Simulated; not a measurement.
# GaO6Y2Zn, r2SCAN: a self-consistent calculation at fixed positions

Program: an electronic-structure code (development build), plane waves with its own PAW datasets. The cell is a known structure type with other elements put in, at an estimated volume. It was generated, and needn't be a real material.

## Input

Lengths are in Å, energies in eV and positions fractional. Keys for the starting density, mixing and convergence are left out.

```yaml
crystal:
  lattice:
    - [0.0, 5.499707, 0.0]
    - [5.499707, 0.0, 0.0]
    - [2.749853, 2.749853, -3.946115]
  atoms:
    - { symbol: Ga, position: [0.5, 0.5, 0.0] }
    - { symbol: O, position: [0.257, 0.257, 0.486] }
    - { symbol: O, position: [0.743, 0.743, 0.514] }
    - { symbol: O, position: [0.2238, 0.2934, 0.0] }
    - { symbol: O, position: [0.2934, 0.7762, 0.0] }
    - { symbol: O, position: [0.7762, 0.7066, 0.0] }
    - { symbol: O, position: [0.7066, 0.2238, 0.0] }
    - { symbol: "Y", position: [0.75, 0.25, 0.5] }
    - { symbol: "Y", position: [0.25, 0.75, 0.5] }
    - { symbol: Zn, position: [0.0, 0.0, 0.0] }
kpoints:
  mp_grid: { grid: [4, 4, 5], shift: [0.5, 0.5, 0.0] }
magnetization:
  spin_polarized: false
scf:
  occupations: { method: fermi_dirac }
  lower_state_search: "off"
hamiltonian:
  pseudopotentials: { kind: paw }
  xc: r2scan
basis:
  ecutwfc: 500
```

## Result

- Free energy: -18255.6852 eV per cell, -1825.5685 eV per atom (its zero depends on the PAW datasets)
- Energy extrapolated to zero smearing: -18255.6277 eV per cell
- Valence electrons: 83
- k-points at the start of the run: 40
- Spin: not polarised

Electrons near each atom are the smooth valence density's integral over a sphere (radii in Å: Ga 1.40, O 0.95, Y 1.40, Zn 1.40). The spheres may overlap, only waves up to 11 Å⁻¹ are summed, and the values aren't ionic charges.

| Atom | Electrons |
|---|---|
| Ga 1 | 13.68 |
| O 2 | 5.71 |
| O 3 | 5.71 |
| O 4 | 5.72 |
| O 5 | 5.72 |
| O 6 | 5.72 |
| O 7 | 5.72 |
| Y 8 | 8.51 |
| Y 9 | 8.51 |
| Zn 10 | 11.95 |

Long-wave Fourier components of the smooth valence density, as its integral over the cell times exp(-iG·r), in electrons:

| h k l | d, Å | Re | Im |
|---|---|---|---|
| 0 1 0 | 4.512 | -2.34 | 0.00 |
| 0 1 1 | 4.512 | -2.34 | 0.00 |
| 1 0 0 | 4.512 | -2.34 | 0.00 |
| 1 0 1 | 4.512 | -2.34 | 0.00 |
| 0 0 1 | 3.946 | 16.8 | 0.00 |
| 1 -1 0 | 3.889 | 15.7 | 0.00 |
| 1 1 1 | 3.889 | 15.7 | 0.00 |
| 1 1 0 | 2.770 | 16.6 | 0.00 |
| 1 1 2 | 2.770 | 16.6 | 0.00 |
| 1 -1 1 | 2.770 | 16.6 | 0.00 |
| 1 -1 -1 | 2.770 | 16.6 | 0.00 |
| 0 2 1 | 2.750 | 19.1 | 0.00 |
| 2 0 1 | 2.750 | 19.1 | 0.00 |
| 0 1 2 | 2.373 | -0.38 | 0.00 |

This state isn't known to be the ground state.
